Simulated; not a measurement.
# ZnC, PBE: a self-consistent calculation at fixed positions

Program: an electronic-structure code (development build), plane waves with its own PAW datasets. The system is an isolated atom, molecule or cluster in a periodic box.

## Input

Lengths are in Å, energies in eV and positions fractional. Keys for the starting density, mixing and convergence are left out.

```yaml
crystal:
  lattice:
    - [10.395209, 0.0, 0.0]
    - [0.0, 10.395209, 0.0]
    - [0.0, 0.0, 10.395209]
  atoms:
    - { symbol: Zn, position: [0.5, 0.5, 0.422211172], spin: 2.0 }
    - { symbol: C, position: [0.5, 0.5, 0.577788828] }
kpoints:
  mp_grid: { grid: [1, 1, 1], shift: [0.0, 0.0, 0.0] }
magnetization:
  spin_polarized: true
scf:
  occupations: { method: gaussian, width: 0.0127 }
hamiltonian:
  pseudopotentials: { kind: paw }
  xc: pbe
basis:
  ecutwfc: 420
```

## Result

- Free energy: -3561.6565 eV per cell, -1780.8283 eV per atom (its zero depends on the PAW datasets)
- Energy extrapolated to zero smearing: -3561.6565 eV per cell
- Valence electrons: 16
- k-points at the start of the run: 1
- Spin: collinear
- Total spin moment of the cell: about 2.0 μB

Electrons near each atom are the smooth valence density's integral over a sphere (radii in Å: Zn 1.40, C 1.06). The spheres may overlap, only waves up to 11 Å⁻¹ are summed, and the values aren't ionic charges. The spin moments are the program's own, from other spheres that don't overlap.

| Atom | Electrons | Spin moment, μB |
|---|---|---|
| Zn 1 | 11.61 | 0.06 |
| C 2 | 3.49 | 0.74 |

Long-wave Fourier components of the smooth valence density, as its integral over the cell times exp(-iG·r), in electrons:

| h k l | d, Å | Re | Im |
|---|---|---|---|
| 0 0 1 | 10.395 | -13.6 | -3.36 |
| 0 1 0 | 10.395 | -15.3 | 0.00 |
| 1 0 0 | 10.395 | -15.3 | 0.00 |
| 0 1 1 | 7.351 | 13.0 | 3.29 |
| 0 1 -1 | 7.351 | 13.0 | -3.29 |
| 1 0 1 | 7.351 | 13.0 | 3.29 |
| 1 0 -1 | 7.351 | 13.0 | -3.29 |
| 1 1 0 | 7.351 | 14.7 | 0.00 |
| 1 -1 0 | 7.351 | 14.7 | 0.00 |
| 1 1 1 | 6.002 | -12.5 | -3.24 |
| 1 1 -1 | 6.002 | -12.5 | 3.24 |
| 1 -1 1 | 6.002 | -12.5 | -3.24 |
| 1 -1 -1 | 6.002 | -12.5 | 3.24 |
| 0 0 2 | 5.198 | 7.70 | 5.63 |

This state isn't known to be the ground state.
